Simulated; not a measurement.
# Cr2Ho2O8, PBE: a self-consistent calculation at fixed positions

Program: an electronic-structure code (development build), plane waves with its own PAW datasets. The cell is strained, with displaced atoms. It was generated, and needn't be a real material.

## Input

Lengths are in Å, energies in eV and positions fractional. Keys for the starting density, mixing and convergence are left out.

```yaml
crystal:
  lattice:
    - [-0.061607, 4.909569, -0.013709]
    - [4.877001, -0.061607, -0.016139]
    - [2.425874, 2.439421, -5.486627]
  atoms:
    - { symbol: Cr, position: [0.375865, 0.126041, 0.74982] }
    - { symbol: Cr, position: [0.622522, 0.872083, 0.254441] }
    - { symbol: Ho, position: [0.866237, 0.62031, 0.750521] }
    - { symbol: Ho, position: [0.124124, 0.377276, 0.256008] }
    - { symbol: O, position: [0.21016, 0.342906, 0.598836] }
    - { symbol: O, position: [0.839173, 0.193311, 0.095433] }
    - { symbol: O, position: [0.694321, 0.053128, 0.596796] }
    - { symbol: O, position: [0.563464, 0.702391, 0.098238] }
    - { symbol: O, position: [0.785975, 0.653854, 0.404659] }
    - { symbol: O, position: [0.146141, 0.807142, 0.90799] }
    - { symbol: O, position: [0.301842, 0.939452, 0.407644] }
    - { symbol: O, position: [0.435679, 0.288505, 0.907164] }
kpoints:
  mp_grid: { grid: [4, 4, 4], shift: [0.0, 0.0, 0.0] }
magnetization:
  spin_polarized: false
scf:
  occupations: { method: fermi_dirac }
  lower_state_search: "off"
hamiltonian:
  pseudopotentials: { kind: paw }
  xc: pbe
basis:
  ecutwfc: 420
```

## Result

- Free energy: -33937.2182 eV per cell, -2828.1015 eV per atom (its zero depends on the PAW datasets)
- Energy extrapolated to zero smearing: -33936.5107 eV per cell
- Valence electrons: 118
- k-points at the start of the run: 36
- Spin: not polarised

Electrons near each atom are the smooth valence density's integral over a sphere (radii in Å: Cr 1.40, Ho 1.40, O 0.95). The spheres may overlap, only waves up to 11 Å⁻¹ are summed, and the values aren't ionic charges.

| Atom | Electrons |
|---|---|
| Cr 1 | 17.43 |
| Cr 2 | 17.48 |
| Ho 3 | 19.09 |
| Ho 4 | 19.07 |
| O 5 | 5.83 |
| O 6 | 5.85 |
| O 7 | 5.81 |
| O 8 | 5.83 |
| O 9 | 5.84 |
| O 10 | 5.82 |
| O 11 | 5.81 |
| O 12 | 5.85 |

Long-wave Fourier components of the smooth valence density, as its integral over the cell times exp(-iG·r), in electrons:

| h k l | d, Å | Re | Im |
|---|---|---|---|
| 0 0 1 | 5.471 | -0.88 | -0.01 |
| 1 0 1 | 4.488 | -3.34 | 0.08 |
| 1 0 0 | 4.469 | 2.22 | 0.85 |
| 0 1 1 | 4.465 | -2.08 | 0.19 |
| 0 1 0 | 4.443 | -3.53 | 0.00 |
| 1 -1 0 | 3.504 | 0.96 | -0.34 |
| 1 1 1 | 3.416 | 1.65 | 0.10 |
| 1 -1 -1 | 2.951 | -45.2 | -1.87 |
| 1 -1 1 | 2.950 | 45.6 | -0.51 |
| 1 0 2 | 2.936 | 3.00 | 0.09 |
| 0 1 2 | 2.930 | -0.77 | -0.18 |
| 1 0 -1 | 2.920 | -1.47 | 0.60 |
| 0 1 -1 | 2.911 | -2.62 | -0.29 |
| 1 1 2 | 2.909 | 45.6 | -0.26 |

This state isn't known to be the ground state.
